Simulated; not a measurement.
# SMn, PBE0: a self-consistent calculation at fixed positions

Program: an electronic-structure code (development build), plane waves with its own PAW datasets. The cell is a known structure type with other elements put in, at an estimated volume. It was generated, and needn't be a real material.

## Input

Lengths are in Å, energies in eV and positions fractional. Keys for the starting density, mixing and convergence are left out.

```yaml
crystal:
  lattice:
    - [0.0, 2.601121, 2.601121]
    - [2.601121, 0.0, 2.601121]
    - [2.601121, 2.601121, 0.0]
  atoms:
    - { symbol: S, position: [0.5, 0.5, 0.5], spin: 0.0 }
    - { symbol: Mn, position: [0.0, 0.0, 0.0], spin: 4.5 }
kpoints:
  mp_grid: { grid: [6, 6, 6], shift: [0, 0, 0] }
magnetization:
  spin_polarized: true
scf:
  occupations: { method: fermi_dirac }
hamiltonian:
  pseudopotentials: { kind: paw }
  xc: pbe0
basis:
  ecutwfc: 420
```

## Result

- Free energy: -4803.2097 eV per cell, -2401.6048 eV per atom (its zero depends on the PAW datasets)
- Energy extrapolated to zero smearing: -4803.2097 eV per cell
- Valence electrons: 21
- k-points at the start of the run: 16
- Spin: collinear
- Total spin moment of the cell: about 5.0 μB

Electrons near each atom are the smooth valence density's integral over a sphere (radii in Å: S 1.32, Mn 1.40). The spheres may overlap, only waves up to 11 Å⁻¹ are summed, and the values aren't ionic charges. The spin moments are the program's own, from other spheres that don't overlap.

| Atom | Electrons | Spin moment, μB |
|---|---|---|
| S 1 | 5.50 | 0.15 |
| Mn 2 | 13.87 | 4.51 |

Long-wave Fourier components of the smooth valence density, as its integral over the cell times exp(-iG·r), in electrons:

| h k l | d, Å | Re | Im |
|---|---|---|---|
| 0 1 0 | 3.003 | 7.62 | 0.00 |
| 1 0 0 | 3.003 | 7.62 | 0.00 |
| 0 0 1 | 3.003 | 7.62 | 0.00 |
| 1 1 1 | 3.003 | 7.62 | 0.00 |
| 1 1 0 | 2.601 | 11.4 | 0.00 |
| 0 1 1 | 2.601 | 11.4 | 0.00 |
| 1 0 1 | 2.601 | 11.4 | 0.00 |
| 1 2 1 | 1.839 | 7.43 | 0.00 |
| 1 -1 0 | 1.839 | 7.43 | 0.00 |
| 2 1 1 | 1.839 | 7.43 | 0.00 |
| 0 1 -1 | 1.839 | 7.43 | 0.00 |
| 1 0 -1 | 1.839 | 7.43 | 0.00 |
| 1 1 2 | 1.839 | 7.43 | 0.00 |
| 2 2 1 | 1.569 | 5.69 | 0.00 |

This state isn't known to be the ground state.
